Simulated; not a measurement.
# SmPd3, HSE06: a self-consistent calculation at fixed positions

Program: an electronic-structure code (development build), plane waves with its own PAW datasets. The cell matches entry 1537927 of the Crystallography Open Database, at 1.023 times its volume per atom.

## Input

Lengths are in Å, energies in eV and positions fractional. Keys for the starting density, mixing and convergence are left out.

```yaml
crystal:
  lattice:
    - [4.13237937, 0.0, 0.0]
    - [0.0, 4.13237937, 0.0]
    - [0.0, 0.0, 4.13237937]
  atoms:
    - { symbol: Sm, position: [0.0, 0.0, 0.0], spin: 5.0 }
    - { symbol: Pd, position: [0.0, 0.5, 0.5], spin: 1.0 }
    - { symbol: Pd, position: [0.5, 0.0, 0.5], spin: 1.0 }
    - { symbol: Pd, position: [0.5, 0.5, 0.0], spin: 1.0 }
kpoints:
  mp_grid: { grid: [3, 3, 3], shift: [0, 0, 0] }
magnetization:
  spin_polarized: true
scf:
  occupations: { method: fermi_dirac }
hamiltonian:
  pseudopotentials: { kind: paw }
  xc: hse06
basis:
  ecutwfc: 420
```

## Result

The hybrid ran on the mesh above. Its free energy and density were then corrected to a 4×4×4 mesh, by adding the change that a PBE run showed between the two meshes.

- Free energy: -29175.6124 eV per cell, -7293.9031 eV per atom (its zero depends on the PAW datasets)
- Valence electrons: 70
- Spin: collinear
- Total spin moment of the cell: about 5.3 μB

Electrons near each atom are the smooth valence density's integral over a sphere (radii in Å: Sm 1.40, Pd 1.40). The spheres may overlap, only waves up to 11 Å⁻¹ are summed, and the values aren't ionic charges. The spin moments are the program's own, from other spheres that don't overlap.

| Atom | Electrons | Spin moment, μB |
|---|---|---|
| Sm 1 | 13.70 | 5.06 |
| Pd 2 | 17.38 | -0.01 |
| Pd 3 | 17.38 | -0.01 |
| Pd 4 | 17.38 | -0.01 |

Long-wave Fourier components of the smooth valence density, as its integral over the cell times exp(-iG·r), in electrons:

| h k l | d, Å | Re | Im |
|---|---|---|---|
| 0 0 1 | 4.132 | -3.21 | 0.00 |
| 0 1 0 | 4.132 | -3.21 | 0.00 |
| 1 0 0 | 4.132 | -3.21 | 0.00 |
| 0 1 1 | 2.922 | -3.10 | 0.00 |
| 0 1 -1 | 2.922 | -3.10 | 0.00 |
| 1 0 1 | 2.922 | -3.10 | 0.00 |
| 1 0 -1 | 2.922 | -3.12 | 0.00 |
| 1 1 0 | 2.922 | -3.10 | 0.00 |
| 1 -1 0 | 2.922 | -3.10 | 0.00 |
| 1 1 1 | 2.386 | 34.7 | 0.00 |
| 1 1 -1 | 2.386 | 34.7 | 0.00 |
| 1 -1 1 | 2.386 | 34.7 | 0.00 |
| 1 -1 -1 | 2.386 | 34.7 | 0.00 |
| 0 0 2 | 2.066 | 28.6 | 0.00 |

This state isn't known to be the ground state. A hybrid can settle in a wrong state on a partly filled d or f shell, so these values are doubtful.
